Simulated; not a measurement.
# Sr2In4Ni2, PBE: a self-consistent calculation at fixed positions

Program: an electronic-structure code (development build), plane waves with its own PAW datasets. The cell is a known structure type with other elements put in, then strained and with its atoms displaced. It was generated, and needn't be a real material.

## Input

Lengths are in Å, energies in eV and positions fractional. Keys for the starting density, mixing and convergence are left out.

```yaml
crystal:
  lattice:
    - [4.298996, -0.085107, 0.007903]
    - [2.260014, -5.643878, -0.056277]
    - [-0.014369, -0.08433, -7.607713]
  atoms:
    - { symbol: Sr, position: [0.032159, 0.890925, 0.744729] }
    - { symbol: Sr, position: [0.919496, 0.125727, 0.254618] }
    - { symbol: In, position: [0.32652, 0.335145, 0.941804] }
    - { symbol: In, position: [0.663629, 0.669621, 0.447212] }
    - { symbol: In, position: [0.6816, 0.669212, 0.043812] }
    - { symbol: In, position: [0.320791, 0.320146, 0.557444] }
    - { symbol: Ni, position: [0.775119, 0.434935, 0.764543] }
    - { symbol: Ni, position: [0.20627, 0.557027, 0.243953] }
kpoints:
  mp_grid: { grid: [5, 3, 3], shift: [0.5, 0.5, 0.5] }
magnetization:
  spin_polarized: false
scf:
  occupations: { method: fermi_dirac, width: 0.0258 }
  lower_state_search: "off"
hamiltonian:
  pseudopotentials: { kind: paw }
  xc: pbe
basis:
  ecutwfc: 420
```

## Result

- Free energy: -41161.6122 eV per cell, -5145.2015 eV per atom (its zero depends on the PAW datasets)
- Energy extrapolated to zero smearing: -41161.6083 eV per cell
- Valence electrons: 108
- k-points at the start of the run: 23
- Spin: not polarised

Electrons near each atom are the smooth valence density's integral over a sphere (radii in Å: Sr 1.40, In 1.40, Ni 1.38). The spheres may overlap, only waves up to 11 Å⁻¹ are summed, and the values aren't ionic charges.

| Atom | Electrons |
|---|---|
| Sr 1 | 8.08 |
| Sr 2 | 8.08 |
| In 3 | 11.67 |
| In 4 | 11.56 |
| In 5 | 11.64 |
| In 6 | 11.59 |
| Ni 7 | 17.69 |
| Ni 8 | 17.61 |

Long-wave Fourier components of the smooth valence density, as its integral over the cell times exp(-iG·r), in electrons:

| h k l | d, Å | Re | Im |
|---|---|---|---|
| 0 0 1 | 7.606 | 1.87 | 1.28 |
| 0 1 0 | 5.597 | -40.1 | -1.55 |
| 0 1 1 | 4.556 | 11.2 | 0.59 |
| 0 1 -1 | 4.462 | -17.3 | -0.20 |
| 1 1 0 | 4.065 | -4.73 | 1.12 |
| 1 0 0 | 3.959 | 0.78 | 1.90 |
| 0 0 2 | 3.803 | -13.2 | 2.46 |
| 1 1 1 | 3.591 | 15.5 | 1.44 |
| 1 1 -1 | 3.580 | -15.3 | -1.05 |
| 1 0 -1 | 3.529 | 15.3 | 2.87 |
| 1 0 1 | 3.495 | -14.2 | 0.04 |
| 0 1 2 | 3.178 | 7.64 | -0.35 |
| 0 1 -2 | 3.114 | 5.83 | 4.03 |
| 1 2 0 | 2.874 | 18.7 | -0.49 |

This state isn't known to be the ground state.
